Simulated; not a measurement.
# Ga4Cl8H4, PBE: a self-consistent calculation at fixed positions

Program: an electronic-structure code (development build), plane waves with its own PAW datasets. The cell is a slab in vacuum. It was generated, and needn't be a real material.

## Input

Lengths are in Å, energies in eV and positions fractional. Keys for the starting density, mixing and convergence are left out.

```yaml
crystal:
  lattice:
    - [6.637702, 0.0, 0.0]
    - [0.471789, 9.876683, 0.0]
    - [0.0, 0.0, 21.94454276]
  atoms:
    - { symbol: Ga, position: [0.861763, 0.435458, 0.45332325] }
    - { symbol: Ga, position: [0.092987, 0.116868, 0.60873952] }
    - { symbol: Ga, position: [0.544561, 0.600219, 0.53901636] }
    - { symbol: Ga, position: [0.287555, 0.926408, 0.39870363] }
    - { symbol: Cl, position: [0.157172, 0.456041, 0.61265996] }
    - { symbol: Cl, position: [0.854316, 0.079624, 0.43643556] }
    - { symbol: Cl, position: [0.226313, 0.605702, 0.38734004] }
    - { symbol: Cl, position: [0.495406, 0.941223, 0.55999044] }
    - { symbol: Cl, position: [0.81363, 0.664794, 0.4803889] }
    - { symbol: Cl, position: [0.984789, 0.886681, 0.60130524] }
    - { symbol: Cl, position: [0.597256, 0.373543, 0.51871681] }
    - { symbol: Cl, position: [0.362796, 0.145883, 0.4033271] }
    - { symbol: H, position: [0.052374, 0.392031, 0.47817217] }
    - { symbol: H, position: [0.16585, 0.153451, 0.55031219] }
    - { symbol: H, position: [0.357102, 0.636015, 0.52386913] }
    - { symbol: H, position: [0.216972, 0.876673, 0.45100391] }
kpoints:
  mp_grid: { grid: [3, 2, 1], shift: [0.5, 0.5, 0.0] }
magnetization:
  spin_polarized: false
scf:
  occupations: { method: fermi_dirac, width: 0.0696 }
  lower_state_search: "off"
hamiltonian:
  pseudopotentials: { kind: paw }
  xc: pbe
efield:
  axis: 3
  dipole_correction: true
  amplitude: 0.089
basis:
  ecutwfc: 420
```

## Result

- Free energy: -23830.1022 eV per cell, -1489.3814 eV per atom (its zero depends on the PAW datasets)
- Energy extrapolated to zero smearing: -23830.0577 eV per cell
- Valence electrons: 112
- k-points at the start of the run: 3
- Spin: not polarised

Electrons near each atom are the smooth valence density's integral over a sphere (radii in Å: Ga 1.40, Cl 1.28, H 0.66). The spheres may overlap, only waves up to 11 Å⁻¹ are summed, and the values aren't ionic charges.

| Atom | Electrons |
|---|---|
| Ga 1 | 11.99 |
| Ga 2 | 11.77 |
| Ga 3 | 12.16 |
| Ga 4 | 11.96 |
| Cl 5 | 6.06 |
| Cl 6 | 6.06 |
| Cl 7 | 6.08 |
| Cl 8 | 6.04 |
| Cl 9 | 6.18 |
| Cl 10 | 6.07 |
| Cl 11 | 6.19 |
| Cl 12 | 6.12 |
| H 13 | 0.69 |
| H 14 | 0.69 |
| H 15 | 0.78 |
| H 16 | 0.75 |

Long-wave Fourier components of the smooth valence density, as its integral over the cell times exp(-iG·r), in electrons:

| h k l | d, Å | Re | Im |
|---|---|---|---|
| 0 0 1 | 21.945 | -97.2 | -0.15 |
| 0 0 2 | 10.972 | 59.7 | 0.89 |
| 0 1 0 | 9.877 | 0.22 | 1.22 |
| 0 1 1 | 9.007 | 5.58 | -1.67 |
| 0 1 -1 | 9.007 | 0.06 | -1.42 |
| 0 1 2 | 7.341 | -13.5 | 2.73 |
| 0 1 -2 | 7.341 | -7.87 | 2.03 |
| 0 0 3 | 7.315 | -16.1 | -2.22 |
| 1 0 0 | 6.630 | 5.82 | -10.1 |
| 1 0 1 | 6.347 | -4.90 | 9.36 |
| 1 0 -1 | 6.347 | -0.60 | -1.71 |
| 0 1 3 | 5.878 | 19.3 | -3.97 |
| 0 1 -3 | 5.878 | 20.9 | -2.74 |
| 1 0 2 | 5.675 | -2.15 | 5.96 |

This state isn't known to be the ground state.
